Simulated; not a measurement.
# Tm2In4V2, PBE: a self-consistent calculation at fixed positions

Program: an electronic-structure code (development build), plane waves with its own PAW datasets. The cell is a known structure type with other elements put in, at an estimated volume. It was generated, and needn't be a real material.

## Input

Lengths are in Å, energies in eV and positions fractional. Keys for the starting density, mixing and convergence are left out.

```yaml
crystal:
  lattice:
    - [4.30419351, 0.0, 0.0]
    - [2.15209625, -4.95802566, 0.0]
    - [0.0, 0.0, -7.74479736]
  atoms:
    - { symbol: Tm, position: [0.06674, 0.86652, 0.75] }
    - { symbol: Tm, position: [0.93326, 0.13348, 0.25] }
    - { symbol: In, position: [0.35494, 0.29012, 0.94915] }
    - { symbol: In, position: [0.64506, 0.70988, 0.44915] }
    - { symbol: In, position: [0.64506, 0.70988, 0.05085] }
    - { symbol: In, position: [0.35494, 0.29012, 0.55085] }
    - { symbol: V, position: [0.7854, 0.4292, 0.75] }
    - { symbol: V, position: [0.2146, 0.5708, 0.25] }
kpoints:
  mp_grid: { grid: [5, 4, 3], shift: [0.5, 0.5, 0.0] }
magnetization:
  spin_polarized: true
scf:
  occupations: { method: fermi_dirac }
hamiltonian:
  pseudopotentials: { kind: paw }
  xc: pbe
basis:
  ecutwfc: 420
```

## Result

- Free energy: -54038.3177 eV per cell, -6754.7897 eV per atom (its zero depends on the PAW datasets)
- Energy extrapolated to zero smearing: -54038.0007 eV per cell
- Valence electrons: 124
- k-points at the start of the run: 20
- Spin: collinear
- Total spin moment of the cell: about 2.2 μB

Electrons near each atom are the smooth valence density's integral over a sphere (radii in Å: Tm 1.40, In 1.40, V 1.40). The spheres may overlap, only waves up to 11 Å⁻¹ are summed, and the values aren't ionic charges. The spin moments are the program's own, from other spheres that don't overlap.

| Atom | Electrons | Spin moment, μB |
|---|---|---|
| Tm 1 | 20.95 | -1.28 |
| Tm 2 | 20.95 | -1.28 |
| In 3 | 11.69 | 0.01 |
| In 4 | 11.69 | 0.01 |
| In 5 | 11.69 | 0.01 |
| In 6 | 11.69 | 0.01 |
| V 7 | 12.28 | 1.94 |
| V 8 | 12.28 | 1.94 |

Long-wave Fourier components of the smooth valence density, as its integral over the cell times exp(-iG·r), in electrons:

| h k l | d, Å | Re | Im |
|---|---|---|---|
| 0 1 0 | 4.958 | -3.93 | 0.00 |
| 0 1 1 | 4.176 | -7.00 | 0.00 |
| 0 1 -1 | 4.176 | 7.00 | 0.00 |
| 1 0 0 | 3.948 | 14.5 | 0.00 |
| 1 1 0 | 3.948 | 14.5 | 0.00 |
| 0 0 2 | 3.872 | -25.9 | 0.00 |
| 1 0 1 | 3.518 | 4.30 | 0.00 |
| 1 0 -1 | 3.518 | -4.30 | 0.00 |
| 1 1 1 | 3.518 | -4.30 | 0.00 |
| 1 1 -1 | 3.518 | 4.30 | 0.00 |
| 0 1 2 | 3.052 | -12.1 | 0.00 |
| 0 1 -2 | 3.052 | -12.1 | 0.00 |
| 1 0 2 | 2.765 | -44.6 | 0.00 |
| 1 0 -2 | 2.765 | -44.6 | 0.00 |

This state isn't known to be the ground state. An open f shell has many self-consistent states, and a run often ends in a higher one.
